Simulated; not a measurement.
# S2Ag2Cu2, a composed functional: a self-consistent calculation at fixed positions

Program: an electronic-structure code (development build), plane waves with its own PAW datasets. The cell is strained, with displaced atoms. It was generated, and needn't be a real material.

## Input

Lengths are in Å, energies in eV and positions fractional. Keys for the starting density, mixing and convergence are left out.

```yaml
crystal:
  lattice:
    - [1.990064, 3.190938, 0.003194]
    - [2.017153, -3.207452, 0.002463]
    - [-0.011133, -0.000877, -7.785745]
  atoms:
    - { symbol: S, position: [0.793032, 0.261196, 0.747469] }
    - { symbol: S, position: [0.246168, 0.787491, 0.257574] }
    - { symbol: Ag, position: [0.945337, 0.962076, 0.975689] }
    - { symbol: Ag, position: [0.000375, 0.98199, 0.493474] }
    - { symbol: Cu, position: [0.45068, 0.552757, 0.76888], spin: 1.0 }
    - { symbol: Cu, position: [0.463165, 0.394972, 0.254626], spin: 1.0 }
kpoints:
  mp_grid: { grid: [3, 3, 1], shift: [0, 0, 0] }
magnetization:
  spin_polarized: true
scf:
  occupations: { method: fermi_dirac }
hamiltonian:
  pseudopotentials: { kind: paw }
  xc: { exchange: pbe, correlation: pbe, exx: { coeff: 0.334 } }
basis:
  ecutwfc: 420
```

## Result

The hybrid ran on the mesh above. Its free energy and density were then corrected to a 5×5×3 mesh, by adding the change that a PBE run showed between the two meshes.

- Free energy: -30242.4227 eV per cell, -5040.4038 eV per atom (its zero depends on the PAW datasets)
- Valence electrons: 88
- k-points at the start of the run: 5
- Spin: collinear, with every site's spin moment under 0.01 μB

Electrons near each atom are the smooth valence density's integral over a sphere (radii in Å: S 1.32, Ag 1.40, Cu 1.40). The spheres may overlap, only waves up to 11 Å⁻¹ are summed, and the values aren't ionic charges.

| Atom | Electrons |
|---|---|
| S 1 | 5.78 |
| S 2 | 5.87 |
| Ag 3 | 18.16 |
| Ag 4 | 18.15 |
| Cu 5 | 19.11 |
| Cu 6 | 19.20 |

Long-wave Fourier components of the smooth valence density, as the integral over the cell of the density times exp(-iG·r), in electrons:

| h k l | d, Å | Re | Im |
|---|---|---|---|
| 0 0 1 | 7.786 | 1.08 | 1.84 |
| 0 0 2 | 3.893 | -10.4 | 10.6 |
| 0 1 0 | 3.409 | 0.84 | 0.27 |
| 1 0 0 | 3.383 | -2.06 | -3.76 |
| 1 -1 0 | 3.199 | 46.3 | 2.46 |
| 0 1 -1 | 3.125 | 7.00 | 4.03 |
| 0 1 1 | 3.120 | -10.6 | 0.61 |
| 1 0 -1 | 3.106 | 2.90 | 1.64 |
| 1 0 1 | 3.100 | -7.22 | 6.40 |
| 1 -1 -1 | 2.959 | 17.1 | 4.27 |
| 1 -1 1 | 2.959 | -15.0 | 3.74 |
| 0 0 3 | 2.595 | -4.30 | 4.40 |
| 0 1 -2 | 2.567 | 45.9 | 7.21 |
| 0 1 2 | 2.562 | 42.5 | 8.40 |

This state isn't known to be the ground state.
